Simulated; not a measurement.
# Tm2SH2, r2SCAN: a self-consistent calculation at fixed positions

Program: an electronic-structure code (development build), plane waves with its own PAW datasets. The cell is a known structure type with other elements put in, then strained and with its atoms displaced. It was generated, and needn't be a real material.

## Input

Lengths are in Å, energies in eV and positions fractional. Keys for the starting density, mixing and convergence are left out.

```yaml
crystal:
  lattice:
    - [3.62005, 0.110702, -0.048564]
    - [-1.714154, 3.186572, 0.055921]
    - [-0.084737, 0.063746, 6.542123]
  atoms:
    - { symbol: Tm, position: [0.338322, 0.655823, 0.28984] }
    - { symbol: Tm, position: [0.661554, 0.35806, 0.703929] }
    - { symbol: S, position: [0.022599, 0.004226, 0.9873] }
    - { symbol: H, position: [0.343586, 0.684087, 0.636701] }
    - { symbol: H, position: [0.694083, 0.347205, 0.360299] }
kpoints:
  mp_grid: { grid: [6, 6, 3], shift: [0.0, 0.5, 0.5] }
magnetization:
  spin_polarized: false
scf:
  occupations: { method: fermi_dirac, width: 0.0609 }
  lower_state_search: standard
hamiltonian:
  pseudopotentials: { kind: paw }
  xc: r2scan
basis:
  ecutwfc: 500
```

## Result

- Free energy: -26787.8092 eV per cell, -5357.5618 eV per atom (its zero depends on the PAW datasets)
- Energy extrapolated to zero smearing: -26787.6574 eV per cell
- Valence electrons: 54
- k-points at the start of the run: 54
- Spin: not polarised

Electrons near each atom are the smooth valence density's integral over a sphere (radii in Å: Tm 1.40, S 1.32, H 0.66). The spheres may overlap, only waves up to 11 Å⁻¹ are summed, and the values aren't ionic charges.

| Atom | Electrons |
|---|---|
| Tm 1 | 20.90 |
| Tm 2 | 20.93 |
| S 3 | 5.43 |
| H 4 | 0.73 |
| H 5 | 0.72 |

Long-wave Fourier components of the smooth valence density, as its integral over the cell times exp(-iG·r), in electrons:

| h k l | d, Å | Re | Im |
|---|---|---|---|
| 0 0 1 | 6.539 | -7.19 | 0.19 |
| 0 0 2 | 3.270 | -25.4 | -0.61 |
| 1 0 0 | 3.240 | -15.1 | -0.35 |
| 0 1 0 | 3.237 | -17.3 | 0.86 |
| 1 -1 0 | 3.078 | -9.96 | -0.83 |
| 0 1 1 | 2.925 | 31.1 | -0.52 |
| 1 0 -1 | 2.920 | 31.8 | -1.07 |
| 1 0 1 | 2.887 | -17.0 | -0.74 |
| 0 1 -1 | 2.877 | -15.0 | 0.76 |
| 1 -1 -1 | 2.821 | -20.4 | -1.12 |
| 1 -1 1 | 2.750 | 31.6 | 1.81 |
| 0 1 2 | 2.325 | 5.09 | 0.08 |
| 1 0 -2 | 2.318 | 2.91 | -0.59 |
| 1 0 2 | 2.285 | 23.7 | 1.06 |

This state isn't known to be the ground state.
